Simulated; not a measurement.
# K2In2Te3, a composed functional: a self-consistent calculation at fixed positions

Program: an electronic-structure code (development build), plane waves with its own PAW datasets. The cell is a crystal's, with a point defect. It was generated, and needn't be a real material.

## Input

Lengths are in Å, energies in eV and positions fractional. Keys for the starting density, mixing and convergence are left out.

```yaml
crystal:
  lattice:
    - [-4.084149, 4.194689, 3.664845]
    - [4.057192, -4.185457, 3.622291]
    - [4.188952, 4.290261, -3.653989]
  atoms:
    - { symbol: K, position: [0.280527, 0.265123, 0.016966] }
    - { symbol: K, position: [0.781672, 0.757636, 0.022673] }
    - { symbol: In, position: [0.740387, 0.244848, 0.473804] }
    - { symbol: In, position: [0.226259, 0.709498, 0.479003] }
    - { symbol: Te, position: [0.279646, 0.75914, 0.131925] }
    - { symbol: Te, position: [0.852392, 0.661683, 0.500403] }
    - { symbol: Te, position: [0.641392, 0.145923, 0.82825] }
kpoints:
  mp_grid: { grid: [3, 4, 3], shift: [0.5, 0.5, 0.0] }
magnetization:
  spin_polarized: false
scf:
  occupations: { method: fermi_dirac }
  lower_state_search: "off"
hamiltonian:
  pseudopotentials: { kind: paw }
  xc:
    exchange: { pbe: { weight: 1.0, kappa: 1.24, mu: 0.1026 } }
    correlation: { pbe: { weight: 1.0, beta: 0.0357 } }
basis:
  ecutwfc: 420
```

## Result

- Free energy: -34724.2283 eV per cell, -4960.6040 eV per atom (its zero depends on the PAW datasets)
- Energy extrapolated to zero smearing: -34724.1699 eV per cell
- Valence electrons: 92
- k-points at the start of the run: 18
- Spin: not polarised

Electrons near each atom are the smooth valence density's integral over a sphere (radii in Å: K 1.40, In 1.40, Te 1.40). The spheres may overlap, only waves up to 11 Å⁻¹ are summed, and the values aren't ionic charges.

| Atom | Electrons |
|---|---|
| K 1 | 7.84 |
| K 2 | 7.83 |
| In 3 | 11.47 |
| In 4 | 11.62 |
| Te 5 | 14.18 |
| Te 6 | 14.34 |
| Te 7 | 14.14 |

Long-wave Fourier components of the smooth valence density, as its integral over the cell times exp(-iG·r), in electrons:

| h k l | d, Å | Re | Im |
|---|---|---|---|
| 0 0 1 | 5.988 | -5.05 | -3.07 |
| 1 -1 0 | 5.839 | -29.5 | -12.2 |
| 1 0 0 | 5.535 | -1.88 | 8.13 |
| 0 1 -1 | 5.520 | -5.73 | -14.1 |
| 1 0 -1 | 5.481 | 3.65 | -9.07 |
| 0 1 0 | 5.439 | -0.81 | 13.8 |
| 1 -1 1 | 4.242 | 14.7 | 9.05 |
| 1 -1 -1 | 4.122 | 11.7 | 9.97 |
| 1 1 -1 | 3.643 | 2.08 | 7.93 |
| 0 1 -2 | 3.378 | -29.3 | 7.92 |
| 1 0 1 | 3.375 | -25.5 | -15.9 |
| 1 0 -2 | 3.338 | 27.5 | 7.85 |
| 2 -1 0 | 3.331 | 20.4 | -0.82 |
| 0 1 1 | 3.323 | 24.9 | -0.01 |

This state isn't known to be the ground state.
